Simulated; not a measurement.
# Sn2Zr2F12, a composed functional: a self-consistent calculation at fixed positions

Program: an electronic-structure code (development build), plane waves with its own PAW datasets. The cell is strained, with displaced atoms. It was generated, and needn't be a real material.

## Input

Lengths are in Å, energies in eV and positions fractional. Keys for the starting density, mixing and convergence are left out.

```yaml
crystal:
  lattice:
    - [6.565583, -0.118086, 0.028111]
    - [-0.093768, 5.378021, -0.052732]
    - [-2.823669, -0.012769, 6.252164]
  atoms:
    - { symbol: Sn, position: [0.758898, 0.037929, 0.238387] }
    - { symbol: Sn, position: [0.252185, 0.971287, 0.770389] }
    - { symbol: Zr, position: [0.749064, 0.485016, 0.744005] }
    - { symbol: Zr, position: [0.234142, 0.522459, 0.257215] }
    - { symbol: F, position: [0.676243, 0.202769, 0.909102] }
    - { symbol: F, position: [0.819982, 0.203607, 0.579972] }
    - { symbol: F, position: [0.305224, 0.787805, 0.077002] }
    - { symbol: F, position: [0.17986, 0.805408, 0.43404] }
    - { symbol: F, position: [0.915346, 0.707486, 0.051204] }
    - { symbol: F, position: [0.590136, 0.693818, 0.474645] }
    - { symbol: F, position: [0.065333, 0.316086, 0.970319] }
    - { symbol: F, position: [0.445245, 0.30134, 0.547281] }
    - { symbol: F, position: [0.514564, 0.678388, 0.826712] }
    - { symbol: F, position: [0.988946, 0.670025, 0.704171] }
    - { symbol: F, position: [0.505883, 0.340557, 0.206565] }
    - { symbol: F, position: [0.962531, 0.306331, 0.298714] }
kpoints:
  mp_grid: { grid: [3, 4, 3], shift: [0.0, 0.0, 0.0] }
magnetization:
  spin_polarized: false
scf:
  occupations: { method: fermi_dirac }
  lower_state_search: "off"
hamiltonian:
  pseudopotentials: { kind: paw }
  xc:
    exchange: { pbe: { weight: 1.0, kappa: 1.081, mu: 0.1381 } }
    correlation: pbe
basis:
  ecutwfc: 420
```

## Result

- Free energy: -29802.2514 eV per cell, -1862.6407 eV per atom (its zero depends on the PAW datasets)
- Energy extrapolated to zero smearing: -29802.2514 eV per cell
- Valence electrons: 136
- k-points at the start of the run: 19
- Spin: not polarised

Electrons near each atom are the smooth valence density's integral over a sphere (radii in Å: Sn 1.40, Zr 1.40, F 0.96). The spheres may overlap, only waves up to 11 Å⁻¹ are summed, and the values aren't ionic charges.

| Atom | Electrons |
|---|---|
| Sn 1 | 12.34 |
| Sn 2 | 11.96 |
| Zr 3 | 10.39 |
| Zr 4 | 9.95 |
| F 5 | 6.74 |
| F 6 | 6.72 |
| F 7 | 6.73 |
| F 8 | 6.71 |
| F 9 | 6.71 |
| F 10 | 6.72 |
| F 11 | 6.73 |
| F 12 | 6.73 |
| F 13 | 6.71 |
| F 14 | 6.77 |
| F 15 | 6.69 |
| F 16 | 6.81 |

Long-wave Fourier components of the smooth valence density, as its integral over the cell times exp(-iG·r), in electrons:

| h k l | d, Å | Re | Im |
|---|---|---|---|
| 0 0 1 | 6.263 | 2.08 | 0.55 |
| 1 0 0 | 5.992 | 1.41 | 4.82 |
| 1 0 -1 | 5.625 | 7.95 | 0.99 |
| 0 1 0 | 5.375 | -8.74 | 0.03 |
| 0 1 -1 | 4.119 | 7.20 | 1.54 |
| 1 -1 0 | 4.084 | -16.6 | -2.20 |
| 0 1 1 | 4.039 | -4.82 | 1.70 |
| 1 -1 -1 | 3.926 | -35.5 | 1.46 |
| 1 1 0 | 3.923 | 18.2 | -1.09 |
| 1 1 -1 | 3.847 | -34.8 | 2.82 |
| 1 0 1 | 3.649 | 1.83 | -4.12 |
| 1 0 -2 | 3.403 | -4.93 | -0.11 |
| 2 0 -1 | 3.272 | -3.09 | -0.21 |
| 0 0 2 | 3.132 | -13.7 | -0.07 |

This state isn't known to be the ground state.
